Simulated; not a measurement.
# Mg2TlLi, a composed functional: a self-consistent calculation at fixed positions

Program: an electronic-structure code (development build), plane waves with its own PAW datasets. The cell is strained, with displaced atoms. It was generated, and needn't be a real material.

## Input

Lengths are in Å, energies in eV and positions fractional. Keys for the starting density, mixing and convergence are left out.

```yaml
crystal:
  lattice:
    - [0.110614, 3.372977, 3.480204]
    - [3.406595, 0.066331, 3.524487]
    - [3.346929, 3.357594, 0.125997]
  atoms:
    - { symbol: Mg, position: [0.243546, 0.261442, 0.252767] }
    - { symbol: Mg, position: [0.750086, 0.748229, 0.736875] }
    - { symbol: Tl, position: [0.990027, 0.007097, 0.995611] }
    - { symbol: Li, position: [0.49771, 0.489248, 0.507955] }
kpoints:
  mp_grid: { grid: [5, 5, 5], shift: [0.5, 0.0, 0.5] }
magnetization:
  spin_polarized: false
scf:
  occupations: { method: fermi_dirac }
  lower_state_search: "off"
hamiltonian:
  pseudopotentials: { kind: paw }
  xc: { exchange: { rpbe: 0.13, pbe: 0.87 }, correlation: lda }
basis:
  ecutwfc: 420
```

## Result

- Free energy: -15622.1060 eV per cell, -3905.5265 eV per atom (its zero depends on the PAW datasets)
- Energy extrapolated to zero smearing: -15622.0951 eV per cell
- Valence electrons: 36
- k-points at the start of the run: 63
- Spin: not polarised

Electrons near each atom are the smooth valence density's integral over a sphere (radii in Å: Mg 1.40, Tl 1.40, Li 1.40). The spheres may overlap, only waves up to 11 Å⁻¹ are summed, and the values aren't ionic charges.

| Atom | Electrons |
|---|---|
| Mg 1 | 8.98 |
| Mg 2 | 8.97 |
| Tl 3 | 11.56 |
| Li 4 | 2.65 |

Long-wave Fourier components of the smooth valence density, as its integral over the cell times exp(-iG·r), in electrons:

| h k l | d, Å | Re | Im |
|---|---|---|---|
| 1 1 1 | 3.999 | 7.98 | 0.37 |
| 0 1 0 | 3.895 | 6.04 | -0.52 |
| 1 0 0 | 3.828 | 6.95 | 0.52 |
| 0 0 1 | 3.807 | 5.82 | 0.33 |
| 1 1 0 | 3.435 | -5.07 | 0.47 |
| 1 0 1 | 3.331 | -5.18 | -0.16 |
| 0 1 1 | 3.318 | -5.10 | -0.13 |
| 1 2 1 | 2.449 | 19.7 | 0.07 |
| 2 1 1 | 2.420 | 19.5 | 1.17 |
| 1 1 2 | 2.368 | 19.1 | 1.02 |
| 0 1 -1 | 2.364 | 19.1 | -0.96 |
| 1 -1 0 | 2.334 | 18.9 | 1.06 |
| 1 0 -1 | 2.329 | 18.9 | 0.12 |
| 2 2 1 | 2.106 | 1.44 | 0.08 |

This state isn't known to be the ground state.
